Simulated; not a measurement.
# LuRu2Si2, PBE: a self-consistent calculation at fixed positions

Program: an electronic-structure code (development build), plane waves with its own PAW datasets. The cell matches entry 1521571 of the Crystallography Open Database, at 0.986 times its volume per atom.

## Input

Lengths are in Å, energies in eV and positions fractional. Keys for the starting density, mixing and convergence are left out.

```yaml
crystal:
  lattice:
    - [0.0, 4.111056, 0.0]
    - [4.111056, 0.0, 0.0]
    - [2.055528, 2.055528, -4.682783]
  atoms:
    - { symbol: Lu, position: [0.0, 0.0, 0.0] }
    - { symbol: Ru, position: [0.75, 0.25, 0.5] }
    - { symbol: Ru, position: [0.25, 0.75, 0.5] }
    - { symbol: Si, position: [0.278, 0.278, 0.444] }
    - { symbol: Si, position: [0.722, 0.722, 0.556] }
kpoints:
  mp_grid: { grid: [5, 5, 4], shift: [0.0, 0.0, 0.5] }
magnetization:
  spin_polarized: false
scf:
  occupations: { method: fermi_dirac }
  lower_state_search: "off"
hamiltonian:
  pseudopotentials: { kind: paw }
  xc: pbe
basis:
  ecutwfc: 420
```

## Result

- Free energy: -27756.7531 eV per cell, -5551.3506 eV per atom (its zero depends on the PAW datasets)
- Energy extrapolated to zero smearing: -27756.6840 eV per cell
- Valence electrons: 65
- k-points at the start of the run: 30
- Spin: not polarised

Electrons near each atom are the smooth valence density's integral over a sphere (radii in Å: Lu 1.40, Ru 1.40, Si 1.40). The spheres may overlap, only waves up to 11 Å⁻¹ are summed, and the values aren't ionic charges.

| Atom | Electrons |
|---|---|
| Lu 1 | 22.94 |
| Ru 2 | 16.42 |
| Ru 3 | 16.42 |
| Si 4 | 5.70 |
| Si 5 | 5.70 |

Long-wave Fourier components of the smooth valence density, as its integral over the cell times exp(-iG·r), in electrons:

| h k l | d, Å | Re | Im |
|---|---|---|---|
| 0 0 1 | 4.683 | -9.43 | 0.00 |
| 0 1 0 | 3.764 | 18.6 | 0.00 |
| 0 1 1 | 3.764 | 18.6 | 0.00 |
| 1 0 0 | 3.764 | 18.6 | 0.00 |
| 1 0 1 | 3.764 | 18.6 | 0.00 |
| 1 1 1 | 2.907 | -0.12 | 0.00 |
| 1 -1 0 | 2.907 | -0.12 | 0.00 |
| 0 1 2 | 2.486 | 15.6 | 0.00 |
| 0 1 -1 | 2.486 | 15.6 | 0.00 |
| 1 0 2 | 2.486 | 15.6 | 0.00 |
| 1 0 -1 | 2.486 | 15.6 | 0.00 |
| 1 1 0 | 2.470 | 29.9 | 0.00 |
| 1 1 2 | 2.470 | 29.9 | 0.00 |
| 1 -1 1 | 2.470 | 29.9 | 0.00 |

This state isn't known to be the ground state.
